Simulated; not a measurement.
# Zr4Pd12, PBEsol: a self-consistent calculation at fixed positions

Program: an electronic-structure code (development build), plane waves with its own PAW datasets. The cell is disordered. It was generated, and needn't be a real material.

## Input

Lengths are in Å, energies in eV and positions fractional. Keys for the starting density, mixing and convergence are left out.

```yaml
crystal:
  lattice:
    - [5.868387, -0.034266, -1.724992]
    - [0.067877, 7.397189, -0.531746]
    - [0.438093, 0.018669, 6.301973]
  atoms:
    - { symbol: Zr, position: [0.22517, 0.382244, 0.336119] }
    - { symbol: Zr, position: [0.689226, 0.374043, 0.560595] }
    - { symbol: Zr, position: [0.727588, 0.725403, 0.79635] }
    - { symbol: Zr, position: [0.021852, 0.707743, 0.500142] }
    - { symbol: Pd, position: [0.726267, 0.090152, 0.812032] }
    - { symbol: Pd, position: [0.310049, 0.251097, 0.73386] }
    - { symbol: Pd, position: [0.663367, 0.267442, 0.141502] }
    - { symbol: Pd, position: [0.855813, 0.940674, 0.161295] }
    - { symbol: Pd, position: [0.010119, 0.36531, 0.920633] }
    - { symbol: Pd, position: [0.110312, 0.942266, 0.884749] }
    - { symbol: Pd, position: [0.373251, 0.928906, 0.628575] }
    - { symbol: Pd, position: [0.099995, 0.674711, 0.100698] }
    - { symbol: Pd, position: [0.420034, 0.559313, 0.952695] }
    - { symbol: Pd, position: [0.558917, 0.676328, 0.345038] }
    - { symbol: Pd, position: [0.963232, 0.083887, 0.53438] }
    - { symbol: Pd, position: [0.508066, 0.010343, 0.301736] }
kpoints:
  mp_grid: { grid: [3, 3, 3], shift: [0.0, 0.5, 0.5] }
magnetization:
  spin_polarized: false
scf:
  occupations: { method: fermi_dirac, width: 0.031 }
  lower_state_search: "off"
hamiltonian:
  pseudopotentials: { kind: paw }
  xc: pbesol
basis:
  ecutwfc: 420
```

## Result

- Free energy: -99393.1281 eV per cell, -6212.0705 eV per atom (its zero depends on the PAW datasets)
- Energy extrapolated to zero smearing: -99393.1077 eV per cell
- Valence electrons: 264
- k-points at the start of the run: 14
- Spin: not polarised

Electrons near each atom are the smooth valence density's integral over a sphere (radii in Å: Zr 1.40, Pd 1.40). The spheres may overlap, only waves up to 11 Å⁻¹ are summed, and the values aren't ionic charges.

| Atom | Electrons |
|---|---|
| Zr 1 | 10.02 |
| Zr 2 | 10.18 |
| Zr 3 | 10.24 |
| Zr 4 | 10.14 |
| Pd 5 | 17.77 |
| Pd 6 | 17.54 |
| Pd 7 | 17.38 |
| Pd 8 | 17.68 |
| Pd 9 | 17.48 |
| Pd 10 | 17.59 |
| Pd 11 | 17.65 |
| Pd 12 | 17.72 |
| Pd 13 | 17.40 |
| Pd 14 | 17.44 |
| Pd 15 | 17.64 |
| Pd 16 | 17.39 |

Long-wave Fourier components of the smooth valence density, as the integral over the cell of the density times exp(-iG·r), in electrons:

| h k l | d, Å | Re | Im |
|---|---|---|---|
| 0 1 0 | 7.399 | 28.3 | -3.15 |
| 0 0 1 | 6.157 | 15.4 | 9.47 |
| 1 0 0 | 5.974 | 0.12 | 5.51 |
| 0 1 -1 | 4.890 | -37.8 | -10.9 |
| 1 0 -1 | 4.835 | 0.29 | -11.5 |
| 1 1 0 | 4.669 | 18.5 | 17.6 |
| 1 -1 0 | 4.628 | -0.95 | 13.9 |
| 0 1 1 | 4.590 | 1.58 | 11.7 |
| 1 1 -1 | 4.159 | -3.50 | 30.3 |
| 1 -1 -1 | 3.944 | -13.2 | -5.62 |
| 1 0 1 | 3.892 | 33.4 | 11.9 |
| 0 2 0 | 3.700 | 7.15 | -2.73 |
| 1 -1 1 | 3.495 | 1.45 | 19.1 |
| 1 1 1 | 3.396 | 37.1 | 24.5 |

This state isn't known to be the ground state.
